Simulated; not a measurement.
# Br3PbCs, r2SCAN with spin-orbit coupling: a self-consistent calculation at fixed positions

Program: an electronic-structure code (development build), plane waves with its own PAW datasets. The cell is a crystal's, with a point defect. It was generated, and needn't be a real material.

## Input

Lengths are in Å, energies in eV and positions fractional. Keys for the starting density, mixing and convergence are left out.

```yaml
crystal:
  lattice:
    - [5.988402, 0.050339, -0.029362]
    - [0.050339, 5.905265, 0.038811]
    - [-0.029362, 0.038811, 6.036482]
  atoms:
    - { symbol: Br, position: [0.002406, 0.489308, 0.446656] }
    - { symbol: Br, position: [0.533396, 0.031232, 0.529133] }
    - { symbol: Pb, position: [0.472367, 0.514736, 0.023405] }
    - { symbol: Br, position: [0.471624, 0.497953, 0.468345] }
    - { symbol: Cs, position: [0.009914, 0.014963, 0.028918] }
kpoints:
  mp_grid: { grid: [3, 3, 3], shift: [0.5, 0.0, 0.0] }
magnetization:
  noncollinear: true
  spin_orbit: true
scf:
  occupations: { method: fermi_dirac }
hamiltonian:
  pseudopotentials: { kind: paw_fr }
  xc: r2scan
basis:
  ecutwfc: 500
```

## Result

- Free energy: -25931.0310 eV per cell, -5186.2062 eV per atom (its zero depends on the PAW datasets)
- Energy extrapolated to zero smearing: -25930.9394 eV per cell
- Valence electrons: 44
- k-points at the start of the run: 14
- Spin: spinor wavefunctions, with every site's spin moment under 0.01 μB

Electrons near each atom are the smooth valence density's integral over a sphere (radii in Å: Br 1.40, Pb 1.40, Cs 1.40). The spheres may overlap, only waves up to 11 Å⁻¹ are summed, and the values aren't ionic charges.

| Atom | Electrons |
|---|---|
| Br 1 | 6.01 |
| Br 2 | 6.00 |
| Pb 3 | 11.94 |
| Br 4 | 6.02 |
| Cs 5 | 6.66 |

Long-wave Fourier components of the smooth valence density, as its integral over the cell times exp(-iG·r), in electrons:

| h k l | d, Å | Re | Im |
|---|---|---|---|
| 0 0 1 | 6.036 | 1.12 | -4.83 |
| 1 0 0 | 5.987 | -10.3 | -2.26 |
| 0 1 0 | 5.904 | -10.6 | -1.08 |
| 1 0 -1 | 4.272 | 0.27 | -1.15 |
| 0 1 1 | 4.249 | -0.54 | 5.43 |
| 1 1 0 | 4.240 | 10.3 | 2.40 |
| 1 0 1 | 4.230 | -1.09 | -3.07 |
| 0 1 -1 | 4.193 | -0.79 | -2.13 |
| 1 -1 0 | 4.169 | 9.54 | 3.89 |
| 1 1 1 | 3.474 | 15.3 | -3.79 |
| 1 1 -1 | 3.466 | 15.7 | 0.28 |
| 1 -1 -1 | 3.456 | 14.9 | 3.49 |
| 1 -1 1 | 3.405 | 15.7 | -0.59 |
| 0 0 2 | 3.018 | 17.5 | -1.32 |

A later search on this cell and these settings reached a state 8.0 meV per atom lower, so the state above isn't the ground state.
